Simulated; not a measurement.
# Na6Al2P4As, r2SCAN: a self-consistent calculation at fixed positions

Program: an electronic-structure code (development build), plane waves with its own PAW datasets. The cell is a crystal's, with a point defect. It was generated, and needn't be a real material.

## Input

Lengths are in Å, energies in eV and positions fractional. Keys for the starting density, mixing and convergence are left out.

```yaml
crystal:
  lattice:
    - [0.010496, -0.056576, 6.338282]
    - [6.942291, -0.05635, 0.011698]
    - [3.411012, 6.78325, -3.224709]
  atoms:
    - { symbol: Na, position: [0.234198, 0.502467, 0.962167] }
    - { symbol: Na, position: [0.738071, 0.480529, 0.993433] }
    - { symbol: Al, position: [0.274003, 0.994201, 0.01181] }
    - { symbol: Al, position: [0.755926, 0.003535, 0.001485] }
    - { symbol: P, position: [0.11464, 0.122178, 0.192256] }
    - { symbol: P, position: [0.898422, 0.931471, 0.789958] }
    - { symbol: P, position: [0.391402, 0.288418, 0.78391] }
    - { symbol: P, position: [0.59967, 0.744468, 0.168862] }
    - { symbol: Na, position: [0.358193, 0.975137, 0.624966] }
    - { symbol: Na, position: [0.67517, 0.017851, 0.338028] }
    - { symbol: Na, position: [0.214568, 0.622594, 0.380509] }
    - { symbol: Na, position: [0.83144, 0.393765, 0.621763] }
    - { symbol: As, position: [0.776132, 0.662871, 0.69119] }
kpoints:
  mp_grid: { grid: [3, 3, 3], shift: [0.0, 0.0, 0.0] }
magnetization:
  spin_polarized: false
scf:
  occupations: { method: gaussian, width: 0.0703 }
  lower_state_search: "off"
hamiltonian:
  pseudopotentials: { kind: paw }
  xc: r2scan
total_charge: 2
basis:
  ecutwfc: 500
```

## Result

- Free energy: -17926.6280 eV per cell, -1378.9714 eV per atom (its zero depends on the PAW datasets)
- Energy extrapolated to zero smearing: -17926.6199 eV per cell
- Valence electrons: 93
- k-points at the start of the run: 14
- Spin: not polarised

Electrons near each atom are the smooth valence density's integral over a sphere (radii in Å: Na 1.40, Al 1.40, P 1.39, As 1.40). The spheres may overlap, only waves up to 11 Å⁻¹ are summed, and the values aren't ionic charges.

| Atom | Electrons |
|---|---|
| Na 1 | 8.30 |
| Na 2 | 8.41 |
| Al 3 | 2.17 |
| Al 4 | 2.14 |
| P 5 | 4.29 |
| P 6 | 4.43 |
| P 7 | 4.32 |
| P 8 | 4.54 |
| Na 9 | 8.19 |
| Na 10 | 8.27 |
| Na 11 | 8.14 |
| Na 12 | 8.44 |
| As 13 | 14.04 |

Long-wave Fourier components of the smooth valence density, as its integral over the cell times exp(-iG·r), in electrons:

| h k l | d, Å | Re | Im |
|---|---|---|---|
| 0 0 1 | 6.782 | -1.06 | 14.4 |
| 0 1 0 | 6.220 | -9.90 | 10.6 |
| 0 1 1 | 6.139 | -10.7 | -16.1 |
| 1 0 -1 | 5.782 | 10.8 | -6.16 |
| 1 0 0 | 5.702 | -1.06 | 12.7 |
| 1 1 0 | 4.688 | -13.8 | -5.38 |
| 1 -1 -1 | 4.673 | -9.17 | -5.20 |
| 1 1 -1 | 3.900 | -8.03 | 13.1 |
| 1 -1 -2 | 3.852 | 8.45 | 7.02 |
| 1 -1 0 | 3.844 | -5.38 | -3.89 |
| 0 1 -1 | 3.817 | -8.11 | 4.52 |
| 1 1 1 | 3.813 | 16.9 | -9.03 |
| 0 1 2 | 3.761 | -13.4 | -6.71 |
| 1 0 -2 | 3.712 | -12.1 | -9.40 |

This state isn't known to be the ground state.
